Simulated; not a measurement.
# S8Tl4Au2P2, r2SCAN: a self-consistent calculation at fixed positions

Program: an electronic-structure code (development build), plane waves with its own PAW datasets. The cell is strained, with displaced atoms. It was generated, and needn't be a real material.

## Input

Lengths are in Å, energies in eV and positions fractional. Keys for the starting density, mixing and convergence are left out.

```yaml
crystal:
  lattice:
    - [6.554079, -0.028866, 0.018609]
    - [-0.029804, 6.656092, -0.010225]
    - [-0.598296, -0.011311, 9.292344]
  atoms:
    - { symbol: S, position: [0.890237, 0.499105, 0.237102] }
    - { symbol: S, position: [0.109419, 0.985696, 0.766098] }
    - { symbol: S, position: [0.103658, 0.50152, 0.763518] }
    - { symbol: S, position: [0.891935, 0.993009, 0.235875] }
    - { symbol: Tl, position: [0.431516, 0.247307, 0.13942] }
    - { symbol: Tl, position: [0.595683, 0.74409, 0.848257] }
    - { symbol: S, position: [0.299641, 0.248584, 0.504082] }
    - { symbol: S, position: [0.705679, 0.730947, 0.487724] }
    - { symbol: Au, position: [0.005662, 0.498943, 0.005469] }
    - { symbol: Au, position: [0.996631, 0.009255, 0.998649] }
    - { symbol: P, position: [0.281428, 0.245078, 0.732558] }
    - { symbol: P, position: [0.728666, 0.732612, 0.279619] }
    - { symbol: Tl, position: [0.787717, 0.232283, 0.544557] }
    - { symbol: Tl, position: [0.213577, 0.762112, 0.45636] }
    - { symbol: S, position: [0.565268, 0.249031, 0.844684] }
    - { symbol: S, position: [0.432947, 0.754209, 0.160686] }
kpoints:
  mp_grid: { grid: [3, 3, 2], shift: [0.5, 0.0, 0.5] }
magnetization:
  spin_polarized: false
scf:
  occupations: { method: fermi_dirac }
  lower_state_search: "off"
hamiltonian:
  pseudopotentials: { kind: paw }
  xc: r2scan
basis:
  ecutwfc: 500
```

## Result

- Free energy: -80932.6324 eV per cell, -5058.2895 eV per atom (its zero depends on the PAW datasets)
- Energy extrapolated to zero smearing: -80932.6323 eV per cell
- Valence electrons: 148
- k-points at the start of the run: 9
- Spin: not polarised

Electrons near each atom are the smooth valence density's integral over a sphere (radii in Å: S 1.32, Tl 1.40, Au 1.40, P 1.39). The spheres may overlap, only waves up to 11 Å⁻¹ are summed, and the values aren't ionic charges.

| Atom | Electrons |
|---|---|
| S 1 | 5.66 |
| S 2 | 5.49 |
| S 3 | 5.44 |
| S 4 | 5.50 |
| Tl 5 | 11.14 |
| Tl 6 | 11.12 |
| S 7 | 5.31 |
| S 8 | 5.52 |
| Au 9 | 17.87 |
| Au 10 | 17.89 |
| P 11 | 5.28 |
| P 12 | 5.71 |
| Tl 13 | 11.15 |
| Tl 14 | 11.15 |
| S 15 | 5.38 |
| S 16 | 5.29 |

Long-wave Fourier components of the smooth valence density, as the integral over the cell of the density times exp(-iG·r), in electrons:

| h k l | d, Å | Re | Im |
|---|---|---|---|
| 0 0 1 | 9.294 | 23.0 | -0.23 |
| 0 1 0 | 6.656 | 1.11 | -0.42 |
| 1 0 0 | 6.542 | 22.1 | 1.48 |
| 1 0 -1 | 5.511 | 14.1 | 0.22 |
| 0 1 -1 | 5.419 | -5.50 | -2.73 |
| 0 1 1 | 5.404 | 3.06 | -1.22 |
| 1 0 1 | 5.201 | 18.0 | 0.03 |
| 1 -1 0 | 4.687 | 1.77 | -0.75 |
| 0 0 2 | 4.647 | 24.7 | -0.14 |
| 1 1 0 | 4.644 | -0.71 | 0.36 |
| 1 -1 -1 | 4.257 | 18.8 | -0.79 |
| 1 1 -1 | 4.233 | -18.5 | 0.88 |
| 1 -1 1 | 4.116 | 4.80 | 2.40 |
| 1 1 1 | 4.081 | -6.73 | 1.02 |

This state isn't known to be the ground state.
